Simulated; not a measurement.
# Gd4Mo2Si4P2, a composed functional: a self-consistent calculation at fixed positions

Program: an electronic-structure code (development build), plane waves with its own PAW datasets. The cell is a known structure type with other elements put in, at an estimated volume. It was generated, and needn't be a real material.

## Input

Lengths are in Å, energies in eV and positions fractional. Keys for the starting density, mixing and convergence are left out.

```yaml
crystal:
  lattice:
    - [7.2359, 0.0, 0.0]
    - [0.0, 7.2359, 0.0]
    - [0.0, 0.0, 4.347023]
  atoms:
    - { symbol: Gd, position: [0.17667, 0.67667, 0.5] }
    - { symbol: Gd, position: [0.32333, 0.17667, 0.5] }
    - { symbol: Gd, position: [0.82333, 0.32333, 0.5] }
    - { symbol: Gd, position: [0.67667, 0.82333, 0.5] }
    - { symbol: Mo, position: [0.0, 0.0, 0.0] }
    - { symbol: Mo, position: [0.5, 0.5, 0.0] }
    - { symbol: Si, position: [0.37504, 0.87504, 0.0] }
    - { symbol: Si, position: [0.12496, 0.37504, 0.0] }
    - { symbol: Si, position: [0.62496, 0.12496, 0.0] }
    - { symbol: Si, position: [0.87504, 0.62496, 0.0] }
    - { symbol: P, position: [0.0, 0.0, 0.5] }
    - { symbol: P, position: [0.5, 0.5, 0.5] }
kpoints:
  mp_grid: { grid: [3, 3, 4], shift: [0.5, 0.5, 0.5] }
magnetization:
  spin_polarized: false
scf:
  occupations: { method: fermi_dirac, width: 0.1018 }
  lower_state_search: "off"
hamiltonian:
  pseudopotentials: { kind: paw }
  xc: { exchange: { b88: 0.85, rpbe: 0.15 }, correlation: pbesol }
basis:
  ecutwfc: 420
```

## Result

- Free energy: -51507.1816 eV per cell, -4292.2651 eV per atom (its zero depends on the PAW datasets)
- Energy extrapolated to zero smearing: -51505.6892 eV per cell
- Valence electrons: 126
- k-points at the start of the run: 6
- Spin: not polarised

Electrons near each atom are the smooth valence density's integral over a sphere (radii in Å: Gd 1.40, Mo 1.40, Si 1.40, P 1.39). The spheres may overlap, only waves up to 11 Å⁻¹ are summed, and the values aren't ionic charges.

| Atom | Electrons |
|---|---|
| Gd 1 | 16.00 |
| Gd 2 | 16.00 |
| Gd 3 | 16.00 |
| Gd 4 | 16.00 |
| Mo 5 | 12.97 |
| Mo 6 | 12.97 |
| Si 7 | 3.29 |
| Si 8 | 3.29 |
| Si 9 | 3.29 |
| Si 10 | 3.29 |
| P 11 | 5.52 |
| P 12 | 5.52 |

Long-wave Fourier components of the smooth valence density, as its integral over the cell times exp(-iG·r), in electrons:

| h k l | d, Å | Re | Im |
|---|---|---|---|
| 1 1 0 | 5.117 | 12.9 | 0.00 |
| 1 -1 0 | 5.117 | 12.9 | 0.00 |
| 0 0 1 | 4.347 | -30.8 | 0.00 |
| 0 2 0 | 3.618 | -5.97 | 0.00 |
| 2 0 0 | 3.618 | -5.97 | 0.00 |
| 1 1 1 | 3.313 | 18.8 | 0.00 |
| 1 1 -1 | 3.313 | 18.8 | 0.00 |
| 1 -1 1 | 3.313 | 18.8 | 0.00 |
| 1 -1 -1 | 3.313 | 18.8 | 0.00 |
| 1 2 0 | 3.236 | -28.2 | 0.00 |
| 1 -2 0 | 3.236 | 28.2 | 0.00 |
| 2 1 0 | 3.236 | 28.2 | 0.00 |
| 2 -1 0 | 3.236 | -28.2 | 0.00 |
| 0 2 1 | 2.781 | 34.9 | 0.00 |

This state isn't known to be the ground state.
